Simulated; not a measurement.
# Ge2Nb6, a composed functional: a self-consistent calculation at fixed positions

Program: an electronic-structure code (development build), plane waves with its own PAW datasets. The cell is a known structure type with other elements put in, at an estimated volume. It was generated, and needn't be a real material.

## Input

Lengths are in Å, energies in eV and positions fractional. Keys for the starting density, mixing and convergence are left out.

```yaml
crystal:
  lattice:
    - [4.926057, 0.0, 0.0]
    - [0.0, 4.926057, 0.0]
    - [0.0, 0.0, 4.926057]
  atoms:
    - { symbol: Ge, position: [0.0, 0.0, 0.0] }
    - { symbol: Ge, position: [0.5, 0.5, 0.5] }
    - { symbol: Nb, position: [0.25, 0.0, 0.5] }
    - { symbol: Nb, position: [0.5, 0.75, 0.0] }
    - { symbol: Nb, position: [0.75, 0.0, 0.5] }
    - { symbol: Nb, position: [0.5, 0.25, 0.0] }
    - { symbol: Nb, position: [0.0, 0.5, 0.75] }
    - { symbol: Nb, position: [0.0, 0.5, 0.25] }
kpoints:
  mp_grid: { grid: [4, 4, 4], shift: [0.0, 0.0, 0.0] }
magnetization:
  spin_polarized: false
scf:
  occupations: { method: fermi_dirac }
  lower_state_search: "off"
hamiltonian:
  pseudopotentials: { kind: paw }
  xc: { exchange: { rpbe: 0.39, slater: 0.61 }, correlation: lda }
basis:
  ecutwfc: 420
```

## Result

- Free energy: -35560.9188 eV per cell, -4445.1148 eV per atom (its zero depends on the PAW datasets)
- Energy extrapolated to zero smearing: -35560.7941 eV per cell
- Valence electrons: 106
- k-points at the start of the run: 10
- Spin: not polarised

Electrons near each atom are the smooth valence density's integral over a sphere (radii in Å: Ge 1.40, Nb 1.40). The spheres may overlap, only waves up to 11 Å⁻¹ are summed, and the values aren't ionic charges.

| Atom | Electrons |
|---|---|
| Ge 1 | 13.67 |
| Ge 2 | 13.67 |
| Nb 3 | 11.89 |
| Nb 4 | 11.89 |
| Nb 5 | 11.89 |
| Nb 6 | 11.89 |
| Nb 7 | 11.89 |
| Nb 8 | 11.89 |

Long-wave Fourier components of the smooth valence density, as its integral over the cell times exp(-iG·r), in electrons:

| h k l | d, Å | Re | Im |
|---|---|---|---|
| 0 1 1 | 3.483 | 5.03 | 0.00 |
| 0 1 -1 | 3.483 | 5.03 | 0.00 |
| 1 0 1 | 3.483 | 5.03 | 0.00 |
| 1 0 -1 | 3.483 | 5.03 | 0.00 |
| 1 1 0 | 3.483 | 5.03 | 0.00 |
| 1 -1 0 | 3.483 | 5.03 | 0.00 |
| 0 0 2 | 2.463 | 27.8 | 0.00 |
| 0 2 0 | 2.463 | 27.8 | 0.00 |
| 2 0 0 | 2.463 | 27.8 | 0.00 |
| 0 1 2 | 2.203 | 17.7 | 0.00 |
| 0 1 -2 | 2.203 | 17.7 | 0.00 |
| 0 2 1 | 2.203 | -17.7 | 0.00 |
| 0 2 -1 | 2.203 | -17.7 | 0.00 |
| 1 0 2 | 2.203 | -17.7 | 0.00 |

This state isn't known to be the ground state.
